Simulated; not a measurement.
# P4Mg2Si2, r2SCAN: a self-consistent calculation at fixed positions

Program: an electronic-structure code (development build), plane waves with its own PAW datasets. The cell is strained, with displaced atoms. It was generated, and needn't be a real material.

## Input

Lengths are in Å, energies in eV and positions fractional. Keys for the starting density, mixing and convergence are left out.

```yaml
crystal:
  lattice:
    - [-0.000593, 5.881721, 0.001776]
    - [5.88382, -0.000593, 0.001007]
    - [2.940725, 2.938998, -5.186224]
  atoms:
    - { symbol: P, position: [0.382335, 0.38083, 0.732138] }
    - { symbol: P, position: [0.586905, 0.150056, 0.25078] }
    - { symbol: P, position: [0.881356, 0.832161, 0.738488] }
    - { symbol: P, position: [0.171779, 0.607776, 0.213752] }
    - { symbol: Mg, position: [0.501362, 0.478474, 0.034997] }
    - { symbol: Mg, position: [0.208713, 0.714055, 0.559598] }
    - { symbol: Si, position: [0.014643, 0.04209, 0.962241] }
    - { symbol: Si, position: [0.73219, 0.251204, 0.53557] }
kpoints:
  mp_grid: { grid: [4, 4, 4], shift: [0.0, 0.0, 0.0] }
magnetization:
  spin_polarized: false
scf:
  occupations: { method: gaussian, width: 0.0125 }
  lower_state_search: "off"
hamiltonian:
  pseudopotentials: { kind: paw }
  xc: r2scan
basis:
  ecutwfc: 500
```

## Result

- Free energy: -8164.6663 eV per cell, -1020.5833 eV per atom (its zero depends on the PAW datasets)
- Energy extrapolated to zero smearing: -8164.6663 eV per cell
- Valence electrons: 48
- k-points at the start of the run: 36
- Spin: not polarised

Electrons near each atom are the smooth valence density's integral over a sphere (radii in Å: P 1.39, Mg 1.40, Si 1.40). The spheres may overlap, only waves up to 11 Å⁻¹ are summed, and the values aren't ionic charges.

| Atom | Electrons |
|---|---|
| P 1 | 4.73 |
| P 2 | 4.50 |
| P 3 | 4.57 |
| P 4 | 4.42 |
| Mg 5 | 9.81 |
| Mg 6 | 9.45 |
| Si 7 | 2.91 |
| Si 8 | 3.03 |

Long-wave Fourier components of the smooth valence density, as the integral over the cell of the density times exp(-iG·r), in electrons:

| h k l | d, Å | Re | Im |
|---|---|---|---|
| 0 0 1 | 5.188 | 0.53 | 2.28 |
| 0 1 0 | 5.119 | -9.57 | 4.16 |
| 1 0 0 | 5.118 | -5.61 | -7.27 |
| 0 1 1 | 5.117 | -8.73 | -5.04 |
| 1 0 1 | 5.115 | -5.97 | 9.15 |
| 1 -1 0 | 4.160 | 0.28 | -2.27 |
| 1 1 1 | 4.159 | 0.11 | -2.27 |
| 1 1 0 | 3.246 | 16.0 | 12.5 |
| 1 -1 -1 | 3.246 | 14.9 | -4.12 |
| 1 -1 1 | 3.245 | 15.9 | 3.58 |
| 1 1 2 | 3.244 | 18.2 | -12.6 |
| 1 0 -1 | 2.982 | -9.21 | 2.11 |
| 0 1 -1 | 2.982 | -1.64 | -7.59 |
| 0 1 2 | 2.981 | -1.81 | 8.55 |

This state isn't known to be the ground state.
